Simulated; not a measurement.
# Ni2Cl2O2, r2SCAN0: a self-consistent calculation at fixed positions

Program: an electronic-structure code (development build), plane waves with its own PAW datasets. The cell is a known structure type with other elements put in, at an estimated volume. It was generated, and needn't be a real material.

## Input

Lengths are in Å, energies in eV and positions fractional. Keys for the starting density, mixing and convergence are left out.

```yaml
crystal:
  lattice:
    - [3.679046, 0.0, 0.0]
    - [0.0, 3.211866, 0.0]
    - [0.0, 0.0, 7.698745]
  atoms:
    - { symbol: Ni, position: [0.0, 0.5, 0.1148], spin: 2.0 }
    - { symbol: Ni, position: [0.5, 0.0, 0.8852], spin: 2.0 }
    - { symbol: Cl, position: [0.0, 0.0, 0.3279], spin: 0.0 }
    - { symbol: Cl, position: [0.5, 0.5, 0.6721], spin: 0.0 }
    - { symbol: O, position: [0.0, 0.0, 0.9542], spin: 0.0 }
    - { symbol: O, position: [0.5, 0.5, 0.0458], spin: 0.0 }
kpoints:
  mp_grid: { grid: [3, 3, 1], shift: [0, 0, 0] }
magnetization:
  spin_polarized: true
scf:
  occupations: { method: cold, width: 0.0348 }
hamiltonian:
  pseudopotentials: { kind: paw }
  xc: r2scan0
basis:
  ecutwfc: 500
```

## Result

The hybrid ran on the mesh above. Its free energy and density were then corrected to a 5×6×3 mesh, by adding the change that an r2SCAN run showed between the two meshes.

- Free energy: -14988.6307 eV per cell, -2498.1051 eV per atom (its zero depends on the PAW datasets)
- Valence electrons: 62
- k-points at the start of the run: 4
- Spin: collinear
- Total spin moment of the cell: about 2.0 μB

Electrons near each atom are the smooth valence density's integral over a sphere (radii in Å: Ni 1.38, Cl 1.28, O 0.95). The spheres may overlap, only waves up to 11 Å⁻¹ are summed, and the values aren't ionic charges. The spin moments are the program's own, from other spheres that don't overlap.

| Atom | Electrons | Spin moment, μB |
|---|---|---|
| Ni 1 | 18.02 | 1.36 |
| Ni 2 | 18.02 | 1.36 |
| Cl 3 | 6.22 | -0.12 |
| Cl 4 | 6.22 | -0.12 |
| O 5 | 5.70 | -0.30 |
| O 6 | 5.70 | -0.30 |

Long-wave Fourier components of the smooth valence density, as its integral over the cell times exp(-iG·r), in electrons:

| h k l | d, Å | Re | Im |
|---|---|---|---|
| 0 0 1 | 7.699 | 30.5 | 0.00 |
| 0 0 2 | 3.849 | 6.96 | 0.00 |
| 1 0 1 | 3.320 | 0.00 | -22.7 |
| 1 0 -1 | 3.320 | 0.00 | 22.7 |
| 0 1 1 | 2.964 | 0.00 | 14.0 |
| 0 1 -1 | 2.964 | 0.00 | -14.0 |
| 1 0 2 | 2.660 | 0.00 | -16.0 |
| 1 0 -2 | 2.660 | 0.00 | 16.0 |
| 0 0 3 | 2.566 | -3.38 | 0.00 |
| 0 1 2 | 2.466 | 0.00 | 32.2 |
| 0 1 -2 | 2.466 | 0.00 | -32.2 |
| 1 1 0 | 2.420 | -11.6 | 0.00 |
| 1 -1 0 | 2.420 | -11.6 | 0.00 |
| 1 1 1 | 2.308 | -12.5 | 0.00 |

This state isn't known to be the ground state.
